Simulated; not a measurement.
# BaF6Cr, PBE +U: a self-consistent calculation at fixed positions

Program: an electronic-structure code (development build), plane waves with its own PAW datasets. The cell is strained, with displaced atoms. It was generated, and needn't be a real material.

## Input

Lengths are in Å, energies in eV and positions fractional. Keys for the starting density, mixing and convergence are left out.

```yaml
crystal:
  lattice:
    - [3.654863, 2.100401, 2.370687]
    - [-3.582004, 2.09143, 2.26645]
    - [0.028661, -4.341619, 2.451759]
  atoms:
    - { symbol: Ba, position: [0.510869, 0.495652, 0.534033] }
    - { symbol: F, position: [0.2488, 0.839316, 0.282824] }
    - { symbol: F, position: [0.266977, 0.267431, 0.933964] }
    - { symbol: F, position: [0.875983, 0.271569, 0.261822] }
    - { symbol: F, position: [0.762372, 0.108098, 0.761979] }
    - { symbol: F, position: [0.068584, 0.743097, 0.737534] }
    - { symbol: F, position: [0.761117, 0.738132, 0.113052] }
    - { symbol: Cr, position: [0.018518, 0.995209, 0.993965] }
kpoints:
  mp_grid: { grid: [4, 4, 4], shift: [0.0, 0.5, 0.5] }
magnetization:
  spin_polarized: true
scf:
  occupations: { method: gaussian, width: 0.0422 }
hamiltonian:
  pseudopotentials: { kind: paw }
  xc: pbe
  hubbard:
    projectors: all-electron-ortho-atomic
    sites:
      - { species: Cr, l: d, u_eff: 5.19 }
      - { species: F, l: p, u_eff: 0.0 }
    v: [{ species: [Cr, F], l: [d, p], v: 0.96, r_cut: 2.012 }]
basis:
  ecutwfc: 420
```

## Result

- Free energy: -14181.4130 eV per cell, -1772.6766 eV per atom (its zero depends on the PAW datasets)
- Energy extrapolated to zero smearing: -14181.4130 eV per cell
- Valence electrons: 66
- k-points at the start of the run: 32
- Spin: collinear
- Total spin moment of the cell: about 2.0 μB

Electrons near each atom are the smooth valence density's integral over a sphere (radii in Å: Ba 1.40, F 0.96, Cr 1.40). The spheres may overlap, only waves up to 11 Å⁻¹ are summed, and the values aren't ionic charges. The spin moments are the program's own, from other spheres that don't overlap.

| Atom | Electrons | Spin moment, μB |
|---|---|---|
| Ba 1 | 7.33 | 0.00 |
| F 2 | 6.70 | 0.01 |
| F 3 | 6.77 | 0.00 |
| F 4 | 6.70 | -0.02 |
| F 5 | 6.76 | 0.03 |
| F 6 | 6.79 | 0.00 |
| F 7 | 6.72 | -0.02 |
| Cr 8 | 15.64 | 1.50 |

Long-wave Fourier components of the smooth valence density, as its integral over the cell times exp(-iG·r), in electrons:

| h k l | d, Å | Re | Im |
|---|---|---|---|
| 0 0 1 | 4.864 | 14.2 | 0.09 |
| 1 0 0 | 4.724 | 15.8 | 1.02 |
| 0 1 0 | 4.603 | 11.3 | 1.64 |
| 1 0 -1 | 3.695 | 12.6 | -1.22 |
| 0 1 -1 | 3.684 | 10.3 | -3.29 |
| 1 -1 0 | 3.617 | 10.4 | -2.64 |
| 1 0 1 | 3.148 | 13.0 | -0.17 |
| 0 1 1 | 3.083 | 14.6 | -0.17 |
| 1 1 0 | 3.049 | 15.7 | 1.99 |
| 1 -1 1 | 2.927 | 16.1 | 2.53 |
| 1 1 -1 | 2.884 | 12.1 | 0.79 |
| 1 -1 -1 | 2.879 | 15.4 | -3.55 |
| 0 0 2 | 2.432 | -4.88 | 1.15 |
| 2 0 0 | 2.362 | -6.01 | 1.41 |

This state isn't known to be the ground state.
